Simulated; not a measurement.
# PdCs2I6, PBE: a self-consistent calculation at fixed positions

Program: an electronic-structure code (development build), plane waves with its own PAW datasets. The cell matches entry 4300059 of the Crystallography Open Database, at 1.012 times its volume per atom.

## Input

Lengths are in Å, energies in eV and positions fractional. Keys for the starting density, mixing and convergence are left out.

```yaml
crystal:
  lattice:
    - [0.0, 5.689406, 5.689406]
    - [5.689406, 0.0, 5.689406]
    - [5.689406, 5.689406, 0.0]
  atoms:
    - { symbol: Pd, position: [0.0, 0.0, 0.0] }
    - { symbol: Cs, position: [0.25, 0.25, 0.25] }
    - { symbol: Cs, position: [0.75, 0.75, 0.75] }
    - { symbol: I, position: [0.76201, 0.23799, 0.23799] }
    - { symbol: I, position: [0.23799, 0.76201, 0.23799] }
    - { symbol: I, position: [0.23799, 0.76201, 0.76201] }
    - { symbol: I, position: [0.76201, 0.23799, 0.76201] }
    - { symbol: I, position: [0.23799, 0.23799, 0.76201] }
    - { symbol: I, position: [0.76201, 0.76201, 0.23799] }
kpoints:
  mp_grid: { grid: [3, 3, 3], shift: [0.0, 0.0, 0.0] }
magnetization:
  spin_polarized: false
scf:
  occupations: { method: fermi_dirac }
  lower_state_search: "off"
hamiltonian:
  pseudopotentials: { kind: paw }
  xc: pbe
basis:
  ecutwfc: 420
```

## Result

- Free energy: -63399.0058 eV per cell, -7044.3340 eV per atom (its zero depends on the PAW datasets)
- Energy extrapolated to zero smearing: -63398.9651 eV per cell
- Valence electrons: 138
- k-points at the start of the run: 4
- Spin: not polarised

Electrons near each atom are the smooth valence density's integral over a sphere (radii in Å: Pd 1.40, Cs 1.40, I 1.40). The spheres may overlap, only waves up to 11 Å⁻¹ are summed, and the values aren't ionic charges.

| Atom | Electrons |
|---|---|
| Pd 1 | 17.26 |
| Cs 2 | 6.68 |
| Cs 3 | 6.68 |
| I 4 | 15.06 |
| I 5 | 15.06 |
| I 6 | 15.06 |
| I 7 | 15.06 |
| I 8 | 15.06 |
| I 9 | 15.06 |

Long-wave Fourier components of the smooth valence density, as its integral over the cell times exp(-iG·r), in electrons:

| h k l | d, Å | Re | Im |
|---|---|---|---|
| 0 0 1 | 6.570 | 23.0 | 0.00 |
| 0 1 0 | 6.570 | 23.0 | 0.00 |
| 1 0 0 | 6.570 | 23.0 | 0.00 |
| 1 1 1 | 6.570 | 23.0 | 0.00 |
| 0 1 1 | 5.689 | 32.1 | 0.00 |
| 1 0 1 | 5.689 | 32.1 | 0.00 |
| 1 1 0 | 5.689 | 32.1 | 0.00 |
| 1 2 1 | 4.023 | -1.32 | 0.00 |
| 2 1 1 | 4.023 | -1.32 | 0.00 |
| 0 1 -1 | 4.023 | -1.32 | 0.00 |
| 1 0 -1 | 4.023 | -1.32 | 0.00 |
| 1 1 2 | 4.023 | -1.32 | 0.00 |
| 1 -1 0 | 4.023 | -1.32 | 0.00 |
| 0 1 2 | 3.431 | 11.1 | 0.00 |

This state isn't known to be the ground state.
